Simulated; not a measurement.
# GaNb4S8, r2SCAN: a self-consistent calculation at fixed positions

Program: an electronic-structure code (development build), plane waves with its own PAW datasets. The cell is a crystal's, with a point defect. It was generated, and needn't be a real material.

## Input

Lengths are in Å, energies in eV and positions fractional. Keys for the starting density, mixing and convergence are left out.

```yaml
crystal:
  lattice:
    - [0.076661, 4.984585, 4.978578]
    - [5.067916, 0.089312, 4.965927]
    - [5.106852, 5.01087, 0.050376]
  atoms:
    - { symbol: Ga, position: [0.009766, 0.975219, 0.001701] }
    - { symbol: Nb, position: [0.576843, 0.613229, 0.604441] }
    - { symbol: Nb, position: [0.189493, 0.604523, 0.610284] }
    - { symbol: S, position: [0.622582, 0.590856, 0.179213] }
    - { symbol: Nb, position: [0.58037, 0.203864, 0.607053] }
    - { symbol: S, position: [0.386435, 0.379832, 0.350551] }
    - { symbol: S, position: [0.900661, 0.394898, 0.350979] }
    - { symbol: S, position: [0.352135, 0.409669, 0.902332] }
    - { symbol: S, position: [0.372899, 0.876462, 0.388587] }
    - { symbol: S, position: [0.872992, 0.8704, 0.864956] }
    - { symbol: S, position: [0.408257, 0.851059, 0.879989] }
    - { symbol: Nb, position: [0.868795, 0.836218, 0.439925] }
    - { symbol: S, position: [0.822292, 0.421474, 0.860194] }
kpoints:
  mp_grid: { grid: [3, 3, 3], shift: [0.0, 0.0, 0.0] }
magnetization:
  spin_polarized: false
scf:
  occupations: { method: fermi_dirac, width: 0.0496 }
  lower_state_search: "off"
hamiltonian:
  pseudopotentials: { kind: paw }
  xc: r2scan
basis:
  ecutwfc: 500
```

## Result

- Free energy: -29291.8679 eV per cell, -2253.2206 eV per atom (its zero depends on the PAW datasets)
- Energy extrapolated to zero smearing: -29291.8430 eV per cell
- Valence electrons: 113
- k-points at the start of the run: 14
- Spin: not polarised

Electrons near each atom are the smooth valence density's integral over a sphere (radii in Å: Ga 1.40, Nb 1.40, S 1.32). The spheres may overlap, only waves up to 11 Å⁻¹ are summed, and the values aren't ionic charges.

| Atom | Electrons |
|---|---|
| Ga 1 | 12.33 |
| Nb 2 | 12.15 |
| Nb 3 | 11.88 |
| S 4 | 5.33 |
| Nb 5 | 11.57 |
| S 6 | 5.53 |
| S 7 | 5.36 |
| S 8 | 5.70 |
| S 9 | 5.78 |
| S 10 | 5.42 |
| S 11 | 5.41 |
| Nb 12 | 11.49 |
| S 13 | 5.34 |

Long-wave Fourier components of the smooth valence density, as the integral over the cell of the density times exp(-iG·r), in electrons:

| h k l | d, Å | Re | Im |
|---|---|---|---|
| 1 1 1 | 5.836 | -1.60 | -8.03 |
| 0 0 1 | 5.758 | -16.9 | 14.2 |
| 1 0 0 | 5.719 | -3.95 | 7.98 |
| 0 1 0 | 5.699 | -6.39 | 16.2 |
| 0 1 1 | 5.048 | 13.3 | -9.79 |
| 1 0 1 | 4.952 | 16.5 | -10.8 |
| 1 1 0 | 4.947 | 17.0 | 12.3 |
| 1 1 2 | 3.576 | 13.1 | 0.69 |
| 1 2 1 | 3.546 | 11.7 | 1.45 |
| 2 1 1 | 3.522 | 13.2 | 1.83 |
| 1 0 -1 | 3.520 | 11.8 | 2.30 |
| 1 -1 0 | 3.495 | 13.0 | -3.75 |
| 0 1 -1 | 3.478 | 13.2 | -0.22 |
| 1 2 2 | 3.062 | 10.7 | -5.34 |

This state isn't known to be the ground state.
